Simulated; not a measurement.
# SrAg, PBE: a self-consistent calculation at fixed positions

Program: an electronic-structure code (development build), plane waves with its own PAW datasets. The cell is a known structure type with other elements put in, at an estimated volume. It was generated, and needn't be a real material.

## Input

Lengths are in Å, energies in eV and positions fractional. Keys for the starting density, mixing and convergence are left out.

```yaml
crystal:
  lattice:
    - [3.882473, 0.0, 0.0]
    - [0.0, 3.882473, 0.0]
    - [0.0, 0.0, 3.882473]
  atoms:
    - { symbol: Sr, position: [0.5, 0.5, 0.5] }
    - { symbol: Ag, position: [0.0, 0.0, 0.0] }
kpoints:
  mp_grid: { grid: [5, 5, 5], shift: [0.0, 0.0, 0.0] }
magnetization:
  spin_polarized: false
scf:
  occupations: { method: fermi_dirac }
  lower_state_search: "off"
hamiltonian:
  pseudopotentials: { kind: paw }
  xc: pbe
basis:
  ecutwfc: 420
```

## Result

- Free energy: -11135.3421 eV per cell, -5567.6710 eV per atom (its zero depends on the PAW datasets)
- Energy extrapolated to zero smearing: -11135.3217 eV per cell
- Valence electrons: 29
- k-points at the start of the run: 10
- Spin: not polarised

Electrons near each atom are the smooth valence density's integral over a sphere (radii in Å: Sr 1.40, Ag 1.40). The spheres may overlap, only waves up to 11 Å⁻¹ are summed, and the values aren't ionic charges.

| Atom | Electrons |
|---|---|
| Sr 1 | 8.04 |
| Ag 2 | 18.03 |

Long-wave Fourier components of the smooth valence density, as the integral over the cell of the density times exp(-iG·r), in electrons:

| h k l | d, Å | Re | Im |
|---|---|---|---|
| 0 0 1 | 3.882 | 8.83 | 0.00 |
| 0 1 0 | 3.882 | 8.83 | 0.00 |
| 1 0 0 | 3.882 | 8.83 | 0.00 |
| 0 1 1 | 2.745 | 15.9 | 0.00 |
| 0 1 -1 | 2.745 | 15.9 | 0.00 |
| 1 0 1 | 2.745 | 15.9 | 0.00 |
| 1 0 -1 | 2.745 | 15.9 | 0.00 |
| 1 1 0 | 2.745 | 15.9 | 0.00 |
| 1 -1 0 | 2.745 | 15.9 | 0.00 |
| 1 1 1 | 2.241 | 6.55 | 0.00 |
| 1 1 -1 | 2.241 | 6.55 | 0.00 |
| 1 -1 1 | 2.241 | 6.55 | 0.00 |
| 1 -1 -1 | 2.241 | 6.55 | 0.00 |
| 0 0 2 | 1.941 | 10.1 | 0.00 |

This state isn't known to be the ground state.
